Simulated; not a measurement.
# CaAl2Ge2, PBE: a self-consistent calculation at fixed positions

Program: an electronic-structure code (development build), plane waves with its own PAW datasets. The cell is strained, with displaced atoms. It was generated, and needn't be a real material.

## Input

Lengths are in Å, energies in eV and positions fractional. Keys for the starting density, mixing and convergence are left out.

```yaml
crystal:
  lattice:
    - [4.23198, 0.089577, 0.024]
    - [-2.038414, 3.340938, -0.021022]
    - [0.041246, -0.017905, 7.143302]
  atoms:
    - { symbol: Ca, position: [0.985466, 0.99074, 0.006075] }
    - { symbol: Al, position: [0.317004, 0.692525, 0.642491] }
    - { symbol: Al, position: [0.686013, 0.388598, 0.368266] }
    - { symbol: Ge, position: [0.390653, 0.756319, 0.273545] }
    - { symbol: Ge, position: [0.702453, 0.320448, 0.733878] }
kpoints:
  mp_grid: { grid: [5, 5, 3], shift: [0.0, 0.5, 0.5] }
magnetization:
  spin_polarized: false
scf:
  occupations: { method: fermi_dirac, width: 0.0325 }
  lower_state_search: "off"
hamiltonian:
  pseudopotentials: { kind: paw }
  xc: pbe
basis:
  ecutwfc: 420
```

## Result

- Free energy: -11482.7501 eV per cell, -2296.5500 eV per atom (its zero depends on the PAW datasets)
- Energy extrapolated to zero smearing: -11482.7495 eV per cell
- Valence electrons: 44
- k-points at the start of the run: 38
- Spin: not polarised

Electrons near each atom are the smooth valence density's integral over a sphere (radii in Å: Ca 1.40, Al 1.40, Ge 1.40). The spheres may overlap, only waves up to 11 Å⁻¹ are summed, and the values aren't ionic charges.

| Atom | Electrons |
|---|---|
| Ca 1 | 8.47 |
| Al 2 | 2.28 |
| Al 3 | 2.31 |
| Ge 4 | 13.34 |
| Ge 5 | 13.35 |

Long-wave Fourier components of the smooth valence density, as its integral over the cell times exp(-iG·r), in electrons:

| h k l | d, Å | Re | Im |
|---|---|---|---|
| 0 0 1 | 7.143 | 2.58 | -0.16 |
| 1 0 0 | 3.659 | -5.89 | 4.13 |
| 0 0 2 | 3.571 | -14.6 | 0.50 |
| 1 -1 0 | 3.517 | -9.44 | 0.78 |
| 0 1 0 | 3.383 | 1.26 | 1.58 |
| 1 0 1 | 3.266 | -7.40 | 5.07 |
| 1 0 -1 | 3.248 | 22.9 | -4.11 |
| 1 -1 1 | 3.171 | 21.4 | -1.32 |
| 1 -1 -1 | 3.140 | -5.45 | 1.07 |
| 0 1 -1 | 3.064 | -11.6 | 4.38 |
| 0 1 1 | 3.051 | 24.3 | -4.93 |
| 1 0 2 | 2.565 | 16.9 | -4.31 |
| 1 0 -2 | 2.547 | 10.8 | -0.61 |
| 1 -1 2 | 2.522 | 13.8 | -0.99 |

This state isn't known to be the ground state.
